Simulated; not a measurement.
# I2La2, r2SCAN: a self-consistent calculation at fixed positions

Program: an electronic-structure code (development build), plane waves with its own PAW datasets. The cell is strained, with displaced atoms. It was generated, and needn't be a real material.

## Input

Lengths are in Å, energies in eV and positions fractional. Keys for the starting density, mixing and convergence are left out.

```yaml
crystal:
  lattice:
    - [4.006172, -0.114568, 0.124892]
    - [-2.102305, 3.422659, -0.008907]
    - [0.308702, 0.152806, 9.753816]
  atoms:
    - { symbol: I, position: [0.338413, 0.675102, 0.249813] }
    - { symbol: I, position: [0.651635, 0.350712, 0.748141] }
    - { symbol: La, position: [0.017315, 0.022363, 0.003003] }
    - { symbol: La, position: [0.9953, 0.0218, 0.49821] }
kpoints:
  mp_grid: { grid: [5, 5, 2], shift: [0.5, 0.0, 0.5] }
magnetization:
  spin_polarized: false
scf:
  occupations: { method: gaussian, width: 0.0683 }
  lower_state_search: "off"
hamiltonian:
  pseudopotentials: { kind: paw }
  xc: r2scan
basis:
  ecutwfc: 500
```

## Result

- Free energy: -27590.2565 eV per cell, -6897.5641 eV per atom (its zero depends on the PAW datasets)
- Energy extrapolated to zero smearing: -27590.2531 eV per cell
- Valence electrons: 56
- k-points at the start of the run: 25
- Spin: not polarised

Electrons near each atom are the smooth valence density's integral over a sphere (radii in Å: I 1.40, La 1.40). The spheres may overlap, only waves up to 11 Å⁻¹ are summed, and the values aren't ionic charges.

| Atom | Electrons |
|---|---|
| I 1 | 15.21 |
| I 2 | 15.20 |
| La 3 | 8.25 |
| La 4 | 8.24 |

Long-wave Fourier components of the smooth valence density, as its integral over the cell times exp(-iG·r), in electrons:

| h k l | d, Å | Re | Im |
|---|---|---|---|
| 0 0 1 | 9.735 | -0.17 | -0.30 |
| 0 0 2 | 4.868 | -12.9 | -0.47 |
| 1 -1 0 | 3.527 | 0.42 | -0.09 |
| 0 1 0 | 3.360 | -2.36 | -0.36 |
| 1 -1 1 | 3.358 | 20.1 | 1.61 |
| 1 0 0 | 3.347 | -3.00 | -0.74 |
| 1 -1 -1 | 3.276 | -19.5 | -2.55 |
| 0 0 3 | 3.245 | 0.34 | -0.44 |
| 1 0 1 | 3.237 | -17.8 | -1.43 |
| 0 1 1 | 3.210 | 18.1 | -1.50 |
| 0 1 -1 | 3.143 | -17.7 | 1.66 |
| 1 0 -1 | 3.099 | 17.3 | 0.00 |
| 1 -1 2 | 2.910 | 15.4 | 1.69 |
| 1 0 2 | 2.854 | 18.0 | 0.13 |

This state isn't known to be the ground state.
